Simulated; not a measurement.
# Lu4Se8Mg2, a composed functional: a self-consistent calculation at fixed positions

Program: an electronic-structure code (development build), plane waves with its own PAW datasets. The cell is a known structure type with other elements put in, then strained and with its atoms displaced. It was generated, and needn't be a real material.

## Input

Lengths are in Å, energies in eV and positions fractional. Keys for the starting density, mixing and convergence are left out.

```yaml
crystal:
  lattice:
    - [-0.054422, 5.57881, 5.648099]
    - [5.419077, 0.020129, 5.573548]
    - [5.49389, 5.579072, -0.054684]
  atoms:
    - { symbol: Lu, position: [0.647928, 0.632484, 0.634] }
    - { symbol: Lu, position: [0.148316, 0.594479, 0.619798] }
    - { symbol: Lu, position: [0.649419, 0.603075, 0.096098] }
    - { symbol: Lu, position: [0.613411, 0.141225, 0.625541] }
    - { symbol: Se, position: [0.373304, 0.384175, 0.37817] }
    - { symbol: Se, position: [0.365648, 0.902503, 0.873904] }
    - { symbol: Se, position: [0.391244, 0.341213, 0.887095] }
    - { symbol: Se, position: [0.89998, 0.375714, 0.856917] }
    - { symbol: Se, position: [0.855537, 0.371329, 0.389365] }
    - { symbol: Se, position: [0.858871, 0.874693, 0.872351] }
    - { symbol: Se, position: [0.375139, 0.878235, 0.368359] }
    - { symbol: Se, position: [0.882887, 0.870501, 0.358281] }
    - { symbol: Mg, position: [0.011596, 0.984766, 0.992082] }
    - { symbol: Mg, position: [0.233746, 0.262379, 0.254581] }
kpoints:
  mp_grid: { grid: [3, 3, 3], shift: [0.0, 0.5, 0.0] }
magnetization:
  spin_polarized: false
scf:
  occupations: { method: fermi_dirac }
  lower_state_search: "off"
hamiltonian:
  pseudopotentials: { kind: paw }
  xc: { exchange: { rpw86: 0.77, slater: 0.23 }, correlation: pbe }
basis:
  ecutwfc: 420
```

## Result

- Free energy: -106447.5860 eV per cell, -7603.3990 eV per atom (its zero depends on the PAW datasets)
- Energy extrapolated to zero smearing: -106447.5856 eV per cell
- Valence electrons: 248
- k-points at the start of the run: 14
- Spin: not polarised

Electrons near each atom are the smooth valence density's integral over a sphere (radii in Å: Lu 1.40, Se 1.40, Mg 1.40). The spheres may overlap, only waves up to 11 Å⁻¹ are summed, and the values aren't ionic charges.

| Atom | Electrons |
|---|---|
| Lu 1 | 22.88 |
| Lu 2 | 22.95 |
| Lu 3 | 22.91 |
| Lu 4 | 23.02 |
| Se 5 | 15.32 |
| Se 6 | 15.23 |
| Se 7 | 15.23 |
| Se 8 | 15.35 |
| Se 9 | 15.23 |
| Se 10 | 15.19 |
| Se 11 | 15.09 |
| Se 12 | 15.17 |
| Mg 13 | 9.32 |
| Mg 14 | 9.25 |

Long-wave Fourier components of the smooth valence density, as its integral over the cell times exp(-iG·r), in electrons:

| h k l | d, Å | Re | Im |
|---|---|---|---|
| 0 0 1 | 6.473 | -20.4 | 27.1 |
| 1 0 0 | 6.472 | -21.3 | 23.6 |
| 1 1 1 | 6.388 | -19.7 | -33.3 |
| 0 1 0 | 6.357 | -25.6 | 14.0 |
| 1 1 0 | 5.637 | -9.08 | 0.63 |
| 1 0 1 | 5.569 | -2.80 | -0.32 |
| 0 1 1 | 5.483 | 7.79 | 1.64 |
| 1 0 -1 | 3.977 | 16.7 | 6.31 |
| 2 1 1 | 3.969 | 17.3 | 4.16 |
| 0 1 -1 | 3.954 | 15.8 | 4.28 |
| 1 1 2 | 3.914 | 17.7 | -1.22 |
| 1 -1 0 | 3.900 | 15.5 | -9.64 |
| 1 2 1 | 3.885 | 14.0 | 22.7 |
| 2 1 0 | 3.411 | 38.3 | 23.0 |

This state isn't known to be the ground state.
